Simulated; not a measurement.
# CaCuO2, r2SCAN0: a self-consistent calculation at fixed positions

Program: an electronic-structure code (development build), plane waves with its own PAW datasets. The cell matches entry 1525980 of the Crystallography Open Database, at 1.020 times its volume per atom.

## Input

Lengths are in Å, energies in eV and positions fractional. Keys for the starting density, mixing and convergence are left out.

```yaml
crystal:
  lattice:
    - [3.92316017, 0.0, 0.0]
    - [0.0, 3.92316017, 0.0]
    - [0.0, 0.0, 3.23255512]
  atoms:
    - { symbol: Ca, position: [0.5, 0.5, 0.5] }
    - { symbol: Cu, position: [0.0, 0.0, 0.0], spin: 1.0 }
    - { symbol: O, position: [0.0, 0.5, 0.0] }
    - { symbol: O, position: [0.5, 0.0, 0.0] }
kpoints:
  mp_grid: { grid: [5, 5, 6], shift: [0, 0, 0] }
magnetization:
  spin_polarized: true
scf:
  occupations: { method: fermi_dirac, width: 0.0955 }
hamiltonian:
  pseudopotentials: { kind: paw }
  xc: r2scan0
basis:
  ecutwfc: 500
```

## Result

- Free energy: -9589.5739 eV per cell, -2397.3935 eV per atom (its zero depends on the PAW datasets)
- Energy extrapolated to zero smearing: -9589.5739 eV per cell
- Valence electrons: 41
- k-points at the start of the run: 24
- Spin: collinear
- Total spin moment of the cell: about 1.0 μB

Electrons near each atom are the smooth valence density's integral over a sphere (radii in Å: Ca 1.40, Cu 1.40, O 0.95). The spheres may overlap, only waves up to 11 Å⁻¹ are summed, and the values aren't ionic charges. The spin moments are the program's own, from other spheres that don't overlap.

| Atom | Electrons | Spin moment, μB |
|---|---|---|
| Ca 1 | 8.48 | -0.01 |
| Cu 2 | 18.93 | 0.78 |
| O 3 | 5.75 | 0.12 |
| O 4 | 5.75 | 0.12 |

Long-wave Fourier components of the smooth valence density, as its integral over the cell times exp(-iG·r), in electrons:

| h k l | d, Å | Re | Im |
|---|---|---|---|
| 0 1 0 | 3.923 | 9.02 | 0.00 |
| 1 0 0 | 3.923 | 9.02 | 0.00 |
| 0 0 1 | 3.233 | 18.5 | 0.00 |
| 1 1 0 | 2.774 | 10.4 | 0.00 |
| 1 -1 0 | 2.774 | 10.4 | 0.00 |
| 0 1 1 | 2.495 | 17.9 | 0.00 |
| 0 1 -1 | 2.495 | 17.9 | 0.00 |
| 1 0 1 | 2.495 | 17.9 | 0.00 |
| 1 0 -1 | 2.495 | 17.9 | 0.00 |
| 1 1 1 | 2.105 | 1.49 | 0.00 |
| 1 1 -1 | 2.105 | 1.49 | 0.00 |
| 1 -1 1 | 2.105 | 1.49 | 0.00 |
| 1 -1 -1 | 2.105 | 1.49 | 0.00 |
| 0 2 0 | 1.962 | 20.6 | 0.00 |

This state isn't known to be the ground state.
